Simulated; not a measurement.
# In2Pr2Ag4, a composed functional: a self-consistent calculation at fixed positions

Program: an electronic-structure code (development build), plane waves with its own PAW datasets. The cell is strained, with displaced atoms. It was generated, and needn't be a real material.

## Input

Lengths are in Å, energies in eV and positions fractional. Keys for the starting density, mixing and convergence are left out.

```yaml
crystal:
  lattice:
    - [-3.685017, 0.062971, 3.667438]
    - [3.607447, -0.014248, 3.589868]
    - [-0.077219, 7.262248, 0.048724]
  atoms:
    - { symbol: In, position: [0.997097, 0.988945, 0.033332] }
    - { symbol: In, position: [0.548874, 0.52418, 0.506584] }
    - { symbol: Pr, position: [0.012148, 0.0101, 0.494755] }
    - { symbol: Pr, position: [0.46796, 0.432203, 0.993626] }
    - { symbol: Ag, position: [0.962378, 0.440409, 0.260354] }
    - { symbol: Ag, position: [0.513205, 0.970474, 0.71319] }
    - { symbol: Ag, position: [0.03825, 0.573428, 0.753904] }
    - { symbol: Ag, position: [0.501479, 0.008908, 0.245797] }
kpoints:
  mp_grid: { grid: [4, 4, 3], shift: [0.5, 0.0, 0.0] }
magnetization:
  spin_polarized: false
scf:
  occupations: { method: cold, width: 0.0498 }
  lower_state_search: "off"
hamiltonian:
  pseudopotentials: { kind: paw }
  xc: { exchange: { pbe: 0.57, slater: 0.43 }, correlation: pbe }
basis:
  ecutwfc: 420
```

## Result

- Free energy: -54723.7326 eV per cell, -6840.4666 eV per atom (its zero depends on the PAW datasets)
- Energy extrapolated to zero smearing: -54723.7280 eV per cell
- Valence electrons: 128
- k-points at the start of the run: 24
- Spin: not polarised

Electrons near each atom are the smooth valence density's integral over a sphere (radii in Å: In 1.40, Pr 1.40, Ag 1.40). The spheres may overlap, only waves up to 11 Å⁻¹ are summed, and the values aren't ionic charges.

| Atom | Electrons |
|---|---|
| In 1 | 11.42 |
| In 2 | 11.43 |
| Pr 3 | 10.42 |
| Pr 4 | 10.37 |
| Ag 5 | 18.11 |
| Ag 6 | 18.07 |
| Ag 7 | 18.04 |
| Ag 8 | 18.07 |

Long-wave Fourier components of the smooth valence density, as its integral over the cell times exp(-iG·r), in electrons:

| h k l | d, Å | Re | Im |
|---|---|---|---|
| 0 0 1 | 7.261 | -4.54 | -2.29 |
| 1 0 0 | 5.198 | -0.19 | 2.21 |
| 0 1 0 | 5.089 | 3.48 | 1.23 |
| 1 0 1 | 4.276 | 11.1 | -6.92 |
| 1 0 -1 | 4.178 | -0.99 | -1.86 |
| 0 1 -1 | 4.178 | 16.7 | -0.69 |
| 0 1 1 | 4.157 | -14.6 | -6.80 |
| 1 -1 0 | 3.645 | -24.6 | -1.51 |
| 0 0 2 | 3.630 | -24.5 | -7.80 |
| 1 1 0 | 3.628 | -21.7 | 0.56 |
| 1 -1 1 | 3.285 | 3.61 | -1.84 |
| 1 1 1 | 3.262 | -11.3 | 9.53 |
| 1 -1 -1 | 3.230 | 2.18 | -1.12 |
| 1 1 -1 | 3.228 | 16.5 | 9.96 |

This state isn't known to be the ground state.
